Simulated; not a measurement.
# Ti4P4, PBE: a self-consistent calculation at fixed positions

Program: an electronic-structure code (development build), plane waves with its own PAW datasets. The cell is a slab in vacuum. It was generated, and needn't be a real material.

## Input

Lengths are in Å, energies in eV and positions fractional. Keys for the starting density, mixing and convergence are left out.

```yaml
crystal:
  lattice:
    - [3.480529, 0.0, 0.0]
    - [-1.799884, -2.944963, 0.0]
    - [0.0, 0.0, 27.84721634]
  atoms:
    - { symbol: Ti, position: [0.686509, 0.342669, 0.47272129] }
    - { symbol: Ti, position: [0.330821, 0.663496, 0.69476303] }
    - { symbol: Ti, position: [0.665129, 0.319071, 0.58123103] }
    - { symbol: Ti, position: [0.338634, 0.65215, 0.3629933] }
    - { symbol: P, position: [0.988871, 0.979566, 0.41488413] }
    - { symbol: P, position: [0.971539, 0.974419, 0.63728414] }
    - { symbol: P, position: [0.323687, 0.660743, 0.52928121] }
    - { symbol: P, position: [0.66275, 0.332768, 0.30523697] }
kpoints:
  mp_grid: { grid: [6, 6, 1], shift: [0.5, 0.5, 0.0] }
magnetization:
  spin_polarized: false
scf:
  occupations: { method: fermi_dirac }
  lower_state_search: "off"
hamiltonian:
  pseudopotentials: { kind: paw }
  xc: pbe
efield:
  axis: 3
  dipole_correction: true
basis:
  ecutwfc: 420
```

## Result

- Free energy: -13026.8359 eV per cell, -1628.3545 eV per atom (its zero depends on the PAW datasets)
- Energy extrapolated to zero smearing: -13026.7040 eV per cell
- Valence electrons: 68
- k-points at the start of the run: 18
- Spin: not polarised

Electrons near each atom are the smooth valence density's integral over a sphere (radii in Å: Ti 1.40, P 1.39). The spheres may overlap, only waves up to 11 Å⁻¹ are summed, and the values aren't ionic charges.

| Atom | Electrons |
|---|---|
| Ti 1 | 11.01 |
| Ti 2 | 10.65 |
| Ti 3 | 11.14 |
| Ti 4 | 11.06 |
| P 5 | 4.85 |
| P 6 | 4.76 |
| P 7 | 4.88 |
| P 8 | 4.25 |

Long-wave Fourier components of the smooth valence density, as its integral over the cell times exp(-iG·r), in electrons:

| h k l | d, Å | Re | Im |
|---|---|---|---|
| 0 0 1 | 27.847 | -47.9 | 3.43 |
| 0 0 2 | 13.924 | 8.70 | -1.17 |
| 0 0 3 | 9.282 | 13.0 | -3.37 |
| 0 0 4 | 6.962 | -7.25 | 2.46 |
| 0 0 5 | 5.569 | -5.32 | 4.01 |
| 0 0 6 | 4.641 | 5.63 | -6.78 |
| 0 0 7 | 3.978 | 2.55 | -1.31 |
| 0 0 8 | 3.481 | -5.21 | 15.2 |
| 0 0 9 | 3.094 | -0.26 | -22.1 |
| 1 -1 0 | 3.023 | -12.8 | 0.79 |
| 1 -1 1 | 3.005 | 8.56 | 2.32 |
| 1 -1 -1 | 3.005 | 9.80 | 5.25 |
| 1 0 0 | 2.970 | -11.9 | 0.94 |
| 1 -1 2 | 2.954 | -6.49 | -10.7 |

This state isn't known to be the ground state.
